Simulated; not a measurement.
# NdGaAu, HSE06: a self-consistent calculation at fixed positions

Program: an electronic-structure code (development build), plane waves with its own PAW datasets. The cell is a known structure type with other elements put in, at an estimated volume. It was generated, and needn't be a real material.

## Input

Lengths are in Å, energies in eV and positions fractional. Keys for the starting density, mixing and convergence are left out.

```yaml
crystal:
  lattice:
    - [0.0, 3.15335897, 3.15335897]
    - [3.15335897, 0.0, 3.15335897]
    - [3.15335897, 3.15335897, 0.0]
  atoms:
    - { symbol: Nd, position: [0.5, 0.5, 0.5], spin: 2.1 }
    - { symbol: Ga, position: [0.0, 0.0, 0.0], spin: 0.0 }
    - { symbol: Au, position: [0.25, 0.25, 0.25], spin: 0.0 }
  symmetry: { detect: false, time_reversal: true }
kpoints:
  mp_grid: { grid: [3, 3, 3], shift: [0, 0, 0] }
magnetization:
  spin_polarized: true
scf:
  occupations: { method: cold, width: 0.0258 }
hamiltonian:
  pseudopotentials: { kind: paw }
  xc: hse06
basis:
  ecutwfc: 420
```

## Result

The hybrid ran on the mesh above. Its free energy and density were then corrected to a 5×5×5 mesh, by adding the change that a PBE run showed between the two meshes.

- Free energy: -24270.7505 eV per cell, -8090.2502 eV per atom (its zero depends on the PAW datasets)
- Valence electrons: 46
- k-points at the start of the run: 14
- Spin: collinear
- Total spin moment of the cell: about 4.3 μB

Electrons near each atom are the smooth valence density's integral over a sphere (radii in Å: Nd 1.40, Ga 1.40, Au 1.40). The spheres may overlap, only waves up to 11 Å⁻¹ are summed, and the values aren't ionic charges. The spin moments are the program's own, from other spheres that don't overlap.

| Atom | Electrons | Spin moment, μB |
|---|---|---|
| Nd 1 | 11.83 | 3.13 |
| Ga 2 | 12.12 | 0.15 |
| Au 3 | 18.29 | 0.06 |

Long-wave Fourier components of the smooth valence density, as the integral over the cell of the density times exp(-iG·r), in electrons:

| h k l | d, Å | Re | Im |
|---|---|---|---|
| 0 0 1 | 3.641 | 1.95 | -13.6 |
| 0 1 0 | 3.641 | 1.92 | -13.6 |
| 1 0 0 | 3.641 | 1.92 | -13.6 |
| 1 1 1 | 3.641 | 1.92 | 13.6 |
| 0 1 1 | 3.153 | 4.03 | 0.00 |
| 1 0 1 | 3.153 | 4.03 | -0.01 |
| 1 1 0 | 3.153 | 4.03 | 0.00 |
| 0 1 -1 | 2.230 | 19.8 | 0.01 |
| 1 0 -1 | 2.230 | 19.9 | 0.02 |
| 1 1 2 | 2.230 | 19.8 | -0.01 |
| 1 2 1 | 2.230 | 19.8 | 0.00 |
| 1 -1 0 | 2.230 | 19.8 | 0.00 |
| 2 1 1 | 2.230 | 19.8 | 0.00 |
| 0 1 2 | 1.901 | 3.95 | 6.34 |

This state isn't known to be the ground state. The atoms' spin moments are those before the correction to the finer mesh. A hybrid can settle in a wrong state on a partly filled d or f shell, so these values are doubtful.
